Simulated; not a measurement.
# B2La5N6, r2SCAN: a self-consistent calculation at fixed positions

Program: an electronic-structure code (development build), plane waves with its own PAW datasets. The cell is a slab in vacuum. It was generated, and needn't be a real material.

## Input

Lengths are in Å, energies in eV and positions fractional. Keys for the starting density, mixing and convergence are left out.

```yaml
crystal:
  lattice:
    - [8.466295, 0.0, 0.0]
    - [2.100148, 8.924302, 0.0]
    - [0.0, 0.0, 18.87583677]
  atoms:
    - { symbol: B, position: [0.733286, 0.606165, 0.50024024] }
    - { symbol: B, position: [0.854506, 0.453437, 0.54968884] }
    - { symbol: La, position: [0.506153, 0.409921, 0.54261697] }
    - { symbol: La, position: [0.08291, 0.64872, 0.50546817] }
    - { symbol: La, position: [0.438275, 0.843842, 0.51443959] }
    - { symbol: La, position: [0.155951, 0.21974, 0.53421203] }
    - { symbol: "N", position: [0.824598, 0.29578, 0.53534672] }
    - { symbol: "N", position: [0.766614, 0.765584, 0.51287717] }
    - { symbol: "N", position: [0.47199, 0.113607, 0.52887173] }
    - { symbol: "N", position: [0.118873, 0.947146, 0.52117375] }
    - { symbol: La, position: [0.79715, 0.029172, 0.52492698] }
    - { symbol: "N", position: [0.285702, 0.422019, 0.45650177] }
    - { symbol: "N", position: [0.607107, 0.588984, 0.45031116] }
kpoints:
  mp_grid: { grid: [3, 2, 1], shift: [0.5, 0.0, 0.0] }
magnetization:
  spin_polarized: false
scf:
  occupations: { method: fermi_dirac }
  lower_state_search: "off"
hamiltonian:
  pseudopotentials: { kind: paw }
  xc: r2scan
efield:
  axis: 3
  dipole_correction: true
basis:
  ecutwfc: 500
```

## Result

- Free energy: -33948.4125 eV per cell, -2611.4163 eV per atom (its zero depends on the PAW datasets)
- Energy extrapolated to zero smearing: -33948.3020 eV per cell
- Valence electrons: 91
- k-points at the start of the run: 4
- Spin: not polarised

Electrons near each atom are the smooth valence density's integral over a sphere (radii in Å: B 1.15, La 1.40, N 1.02). The spheres may overlap, only waves up to 11 Å⁻¹ are summed, and the values aren't ionic charges.

| Atom | Electrons |
|---|---|
| B 1 | 3.68 |
| B 2 | 2.95 |
| La 3 | 8.18 |
| La 4 | 8.13 |
| La 5 | 8.14 |
| La 6 | 8.12 |
| N 7 | 4.84 |
| N 8 | 4.85 |
| N 9 | 4.59 |
| N 10 | 4.60 |
| La 11 | 8.14 |
| N 12 | 4.54 |
| N 13 | 4.80 |

Long-wave Fourier components of the smooth valence density, as the integral over the cell of the density times exp(-iG·r), in electrons:

| h k l | d, Å | Re | Im |
|---|---|---|---|
| 0 0 1 | 18.876 | -87.4 | 8.98 |
| 0 0 2 | 9.438 | 77.4 | -16.4 |
| 0 1 0 | 8.924 | -3.26 | -0.99 |
| 1 0 0 | 8.241 | -4.12 | 1.41 |
| 0 1 1 | 8.068 | 6.44 | 3.39 |
| 0 1 -1 | 8.068 | -1.23 | -2.43 |
| 1 0 1 | 7.553 | 2.53 | -0.47 |
| 1 0 -1 | 7.553 | 4.90 | -2.33 |
| 1 1 0 | 6.892 | -0.51 | -0.08 |
| 0 1 2 | 6.484 | -7.86 | -4.71 |
| 0 1 -2 | 6.484 | 6.11 | 6.49 |
| 1 1 1 | 6.474 | 1.15 | 0.74 |
| 1 1 -1 | 6.474 | 0.19 | -0.77 |
| 0 0 3 | 6.292 | -63.3 | 21.2 |

This state isn't known to be the ground state.
